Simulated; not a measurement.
# Bi4TlF, r2SCAN: a self-consistent calculation at fixed positions

Program: an electronic-structure code (development build), plane waves with its own PAW datasets. The cell is a stack of two films. It was generated, and needn't be a real material.

## Input

Lengths are in Å, energies in eV and positions fractional. Keys for the starting density, mixing and convergence are left out.

```yaml
crystal:
  lattice:
    - [3.6345, -0.008633, 0.083668]
    - [0.012222, -5.351708, 0.109138]
    - [0.188747, -0.173905, 8.681809]
  atoms:
    - { symbol: Bi, position: [0.411339, 0.880123, 0.115232] }
    - { symbol: Bi, position: [0.80566, 0.879311, 0.419971] }
    - { symbol: Bi, position: [0.89595, 0.387511, 0.219367] }
    - { symbol: Bi, position: [0.376668, 0.434027, 0.516466] }
    - { symbol: Tl, position: [0.384502, 0.09628, 0.791824] }
    - { symbol: F, position: [0.329896, 0.64734, 0.798944] }
kpoints:
  mp_grid: { grid: [5, 4, 2], shift: [0.0, 0.0, 0.5] }
magnetization:
  spin_polarized: false
scf:
  occupations: { method: fermi_dirac }
  lower_state_search: "off"
hamiltonian:
  pseudopotentials: { kind: paw }
  xc: r2scan
basis:
  ecutwfc: 500
```

## Result

- Free energy: -61910.7558 eV per cell, -10318.4593 eV per atom (its zero depends on the PAW datasets)
- Energy extrapolated to zero smearing: -61910.7187 eV per cell
- Valence electrons: 80
- k-points at the start of the run: 20
- Spin: not polarised

Electrons near each atom are the smooth valence density's integral over a sphere (radii in Å: Bi 1.40, Tl 1.40, F 0.96). The spheres may overlap, only waves up to 11 Å⁻¹ are summed, and the values aren't ionic charges.

| Atom | Electrons |
|---|---|
| Bi 1 | 12.82 |
| Bi 2 | 12.90 |
| Bi 3 | 12.83 |
| Bi 4 | 12.85 |
| Tl 5 | 11.24 |
| F 6 | 6.66 |

Long-wave Fourier components of the smooth valence density, as its integral over the cell times exp(-iG·r), in electrons:

| h k l | d, Å | Re | Im |
|---|---|---|---|
| 0 0 1 | 8.670 | -7.54 | -9.65 |
| 0 1 0 | 5.348 | 1.85 | 3.24 |
| 0 1 1 | 4.636 | 10.8 | 4.12 |
| 0 1 -1 | 4.472 | 5.79 | 0.39 |
| 0 0 2 | 4.335 | -5.68 | 0.65 |
| 1 0 0 | 3.632 | -13.1 | -7.70 |
| 0 1 2 | 3.436 | -2.65 | 10.3 |
| 1 0 1 | 3.404 | 13.7 | -18.9 |
| 0 1 -2 | 3.303 | 2.53 | 1.46 |
| 1 0 -1 | 3.298 | -19.3 | 5.69 |
| 1 1 0 | 3.009 | -5.36 | -0.78 |
| 1 -1 0 | 3.000 | -5.06 | 6.49 |
| 1 1 1 | 2.897 | -11.5 | -16.7 |
| 0 0 3 | 2.890 | -25.2 | -13.1 |

This state isn't known to be the ground state.
